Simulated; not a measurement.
# Be8Fe4, LDA: a self-consistent calculation at fixed positions

Program: an electronic-structure code (development build), plane waves with its own PAW datasets. The cell is strained, with displaced atoms. It was generated, and needn't be a real material.

## Input

Lengths are in Å, energies in eV and positions fractional. Keys for the starting density, mixing and convergence are left out.

```yaml
crystal:
  lattice:
    - [4.138021, 0.014723, -0.013747]
    - [-2.05626, 3.54483, 0.09007]
    - [-0.022367, 0.156304, 6.589305]
  atoms:
    - { symbol: Be, position: [0.785166, 0.6422, 0.246943] }
    - { symbol: Be, position: [0.210042, 0.907591, 0.757514] }
    - { symbol: Be, position: [0.375709, 0.165394, 0.26923] }
    - { symbol: Be, position: [0.211176, 0.371544, 0.730175] }
    - { symbol: Be, position: [0.829865, 0.217583, 0.263603] }
    - { symbol: Be, position: [0.645192, 0.837554, 0.726129] }
    - { symbol: Be, position: [0.041384, 0.069954, 0.99424] }
    - { symbol: Be, position: [0.015118, 0.032701, 0.490357] }
    - { symbol: Fe, position: [0.366793, 0.673681, 0.027871] }
    - { symbol: Fe, position: [0.679218, 0.339918, 0.521992] }
    - { symbol: Fe, position: [0.370223, 0.715018, 0.430883] }
    - { symbol: Fe, position: [0.720997, 0.363779, 0.942281] }
kpoints:
  mp_grid: { grid: [5, 5, 3], shift: [0.5, 0.5, 0.0] }
magnetization:
  spin_polarized: false
scf:
  occupations: { method: fermi_dirac }
  lower_state_search: "off"
hamiltonian:
  pseudopotentials: { kind: paw }
  xc: lda
basis:
  ecutwfc: 420
```

## Result

- Free energy: -18386.3234 eV per cell, -1532.1936 eV per atom (its zero depends on the PAW datasets)
- Energy extrapolated to zero smearing: -18386.1321 eV per cell
- Valence electrons: 80
- k-points at the start of the run: 38
- Spin: not polarised

Electrons near each atom are the smooth valence density's integral over a sphere (radii in Å: Be 1.31, Fe 1.40). The spheres may overlap, only waves up to 11 Å⁻¹ are summed, and the values aren't ionic charges.

| Atom | Electrons |
|---|---|
| Be 1 | 2.98 |
| Be 2 | 2.77 |
| Be 3 | 3.18 |
| Be 4 | 2.86 |
| Be 5 | 3.18 |
| Be 6 | 2.83 |
| Be 7 | 2.67 |
| Be 8 | 2.83 |
| Fe 9 | 16.24 |
| Fe 10 | 16.55 |
| Fe 11 | 16.42 |
| Fe 12 | 16.20 |

Long-wave Fourier components of the smooth valence density, as its integral over the cell times exp(-iG·r), in electrons:

| h k l | d, Å | Re | Im |
|---|---|---|---|
| 0 0 1 | 6.584 | -0.37 | -1.58 |
| 1 0 0 | 3.586 | -23.1 | 4.93 |
| 1 -1 0 | 3.563 | -23.5 | 1.73 |
| 0 1 0 | 3.549 | -21.0 | 2.28 |
| 0 0 2 | 3.292 | 36.6 | 10.0 |
| 0 1 1 | 3.188 | 5.71 | 0.29 |
| 1 -1 -1 | 3.174 | -7.96 | 2.78 |
| 1 0 1 | 3.173 | -6.19 | 2.58 |
| 1 0 -1 | 3.126 | 11.5 | -3.94 |
| 1 -1 1 | 3.096 | 10.3 | 3.57 |
| 0 1 -1 | 3.064 | -13.8 | 2.50 |
| 0 1 2 | 2.472 | -17.0 | -2.02 |
| 1 -1 -2 | 2.455 | -16.3 | 6.30 |
| 1 0 2 | 2.447 | -16.4 | 1.32 |

This state isn't known to be the ground state.
